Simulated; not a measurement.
# Co2Fe4O8, a composed functional: a self-consistent calculation at fixed positions

Program: an electronic-structure code (development build), plane waves with its own PAW datasets. The cell is a known structure type with other elements put in, at an estimated volume. It was generated, and needn't be a real material.

## Input

Lengths are in Å, energies in eV and positions fractional. Keys for the starting density, mixing and convergence are left out.

```yaml
crystal:
  lattice:
    - [0.0, 3.87460707, 3.87460707]
    - [3.87460707, 0.0, 3.87460707]
    - [3.87460707, 3.87460707, 0.0]
  atoms:
    - { symbol: Co, position: [0.125, 0.125, 0.125] }
    - { symbol: Co, position: [0.875, 0.875, 0.875] }
    - { symbol: Fe, position: [0.5, 0.5, 0.5] }
    - { symbol: Fe, position: [0.0, 0.5, 0.5] }
    - { symbol: Fe, position: [0.5, 0.5, 0.0] }
    - { symbol: Fe, position: [0.5, 0.0, 0.5] }
    - { symbol: O, position: [0.2636, 0.2636, 0.2636] }
    - { symbol: O, position: [0.2908, 0.7364, 0.7364] }
    - { symbol: O, position: [0.2636, 0.2636, 0.7092] }
    - { symbol: O, position: [0.7364, 0.2908, 0.7364] }
    - { symbol: O, position: [0.7092, 0.2636, 0.2636] }
    - { symbol: O, position: [0.7364, 0.7364, 0.7364] }
    - { symbol: O, position: [0.2636, 0.7092, 0.2636] }
    - { symbol: O, position: [0.7364, 0.7364, 0.2908] }
kpoints:
  mp_grid: { grid: [4, 4, 4], shift: [0.0, 0.0, 0.0] }
magnetization:
  spin_polarized: false
scf:
  occupations: { method: fermi_dirac }
  lower_state_search: "off"
hamiltonian:
  pseudopotentials: { kind: paw }
  xc: { exchange: b88, correlation: lda }
basis:
  ecutwfc: 420
```

## Result

- Free energy: -32991.5235 eV per cell, -2356.5374 eV per atom (its zero depends on the PAW datasets)
- Energy extrapolated to zero smearing: -32991.2939 eV per cell
- Valence electrons: 146
- k-points at the start of the run: 8
- Spin: not polarised

Electrons near each atom are the smooth valence density's integral over a sphere (radii in Å: Co 1.39, Fe 1.40, O 0.95). The spheres may overlap, only waves up to 11 Å⁻¹ are summed, and the values aren't ionic charges.

| Atom | Electrons |
|---|---|
| Co 1 | 17.61 |
| Co 2 | 17.61 |
| Fe 3 | 18.01 |
| Fe 4 | 18.01 |
| Fe 5 | 18.01 |
| Fe 6 | 18.01 |
| O 7 | 5.91 |
| O 8 | 5.91 |
| O 9 | 5.91 |
| O 10 | 5.91 |
| O 11 | 5.91 |
| O 12 | 5.91 |
| O 13 | 5.91 |
| O 14 | 5.91 |

Long-wave Fourier components of the smooth valence density, as its integral over the cell times exp(-iG·r), in electrons:

| h k l | d, Å | Re | Im |
|---|---|---|---|
| 0 0 1 | 4.474 | -11.7 | 0.00 |
| 0 1 0 | 4.474 | -11.7 | 0.00 |
| 1 0 0 | 4.474 | -11.7 | 0.00 |
| 1 1 1 | 4.474 | 11.7 | 0.00 |
| 0 1 -1 | 2.740 | 24.9 | 0.00 |
| 1 0 -1 | 2.740 | 24.9 | 0.00 |
| 1 1 2 | 2.740 | -24.9 | 0.00 |
| 1 2 1 | 2.740 | -24.9 | 0.00 |
| 1 -1 0 | 2.740 | 24.9 | 0.00 |
| 2 1 1 | 2.740 | -24.9 | 0.00 |
| 0 1 2 | 2.337 | -33.5 | 0.00 |
| 0 2 1 | 2.337 | -33.5 | 0.00 |
| 1 0 2 | 2.337 | -33.5 | 0.00 |
| 1 1 -1 | 2.337 | 33.5 | 0.00 |

This state isn't known to be the ground state.
